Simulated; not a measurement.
# LaPb3, a composed functional: a self-consistent calculation at fixed positions

Program: an electronic-structure code (development build), plane waves with its own PAW datasets. The cell is a known structure type with other elements put in, at an estimated volume. It was generated, and needn't be a real material.

## Input

Lengths are in Å, energies in eV and positions fractional. Keys for the starting density, mixing and convergence are left out.

```yaml
crystal:
  lattice:
    - [4.912292, 0.0, 0.0]
    - [0.0, 4.912292, 0.0]
    - [0.0, 0.0, 4.912292]
  atoms:
    - { symbol: La, position: [0.0, 0.0, 0.0] }
    - { symbol: Pb, position: [0.0, 0.5, 0.5] }
    - { symbol: Pb, position: [0.5, 0.0, 0.5] }
    - { symbol: Pb, position: [0.5, 0.5, 0.0] }
kpoints:
  mp_grid: { grid: [4, 4, 4], shift: [0.0, 0.0, 0.0] }
magnetization:
  spin_polarized: false
scf:
  occupations: { method: fermi_dirac }
  lower_state_search: "off"
hamiltonian:
  pseudopotentials: { kind: paw }
  xc: { exchange: b88, correlation: none }
basis:
  ecutwfc: 420
```

## Result

- Free energy: -41627.7414 eV per cell, -10406.9354 eV per atom (its zero depends on the PAW datasets)
- Energy extrapolated to zero smearing: -41627.6873 eV per cell
- Valence electrons: 53
- k-points at the start of the run: 10
- Spin: not polarised

Electrons near each atom are the smooth valence density's integral over a sphere (radii in Å: La 1.40, Pb 1.40). The spheres may overlap, only waves up to 11 Å⁻¹ are summed, and the values aren't ionic charges.

| Atom | Electrons |
|---|---|
| La 1 | 8.23 |
| Pb 2 | 12.09 |
| Pb 3 | 12.09 |
| Pb 4 | 12.09 |

Long-wave Fourier components of the smooth valence density, as its integral over the cell times exp(-iG·r), in electrons:

| h k l | d, Å | Re | Im |
|---|---|---|---|
| 0 0 1 | 4.912 | -3.60 | 0.00 |
| 0 1 0 | 4.912 | -3.60 | 0.00 |
| 1 0 0 | 4.912 | -3.60 | 0.00 |
| 0 1 1 | 3.474 | -3.70 | 0.00 |
| 0 1 -1 | 3.474 | -3.70 | 0.00 |
| 1 0 1 | 3.474 | -3.70 | 0.00 |
| 1 0 -1 | 3.474 | -3.70 | 0.00 |
| 1 1 0 | 3.474 | -3.70 | 0.00 |
| 1 -1 0 | 3.474 | -3.70 | 0.00 |
| 1 1 1 | 2.836 | 24.7 | 0.00 |
| 1 1 -1 | 2.836 | 24.7 | 0.00 |
| 1 -1 1 | 2.836 | 24.7 | 0.00 |
| 1 -1 -1 | 2.836 | 24.7 | 0.00 |
| 0 0 2 | 2.456 | 20.2 | 0.00 |

This state isn't known to be the ground state.
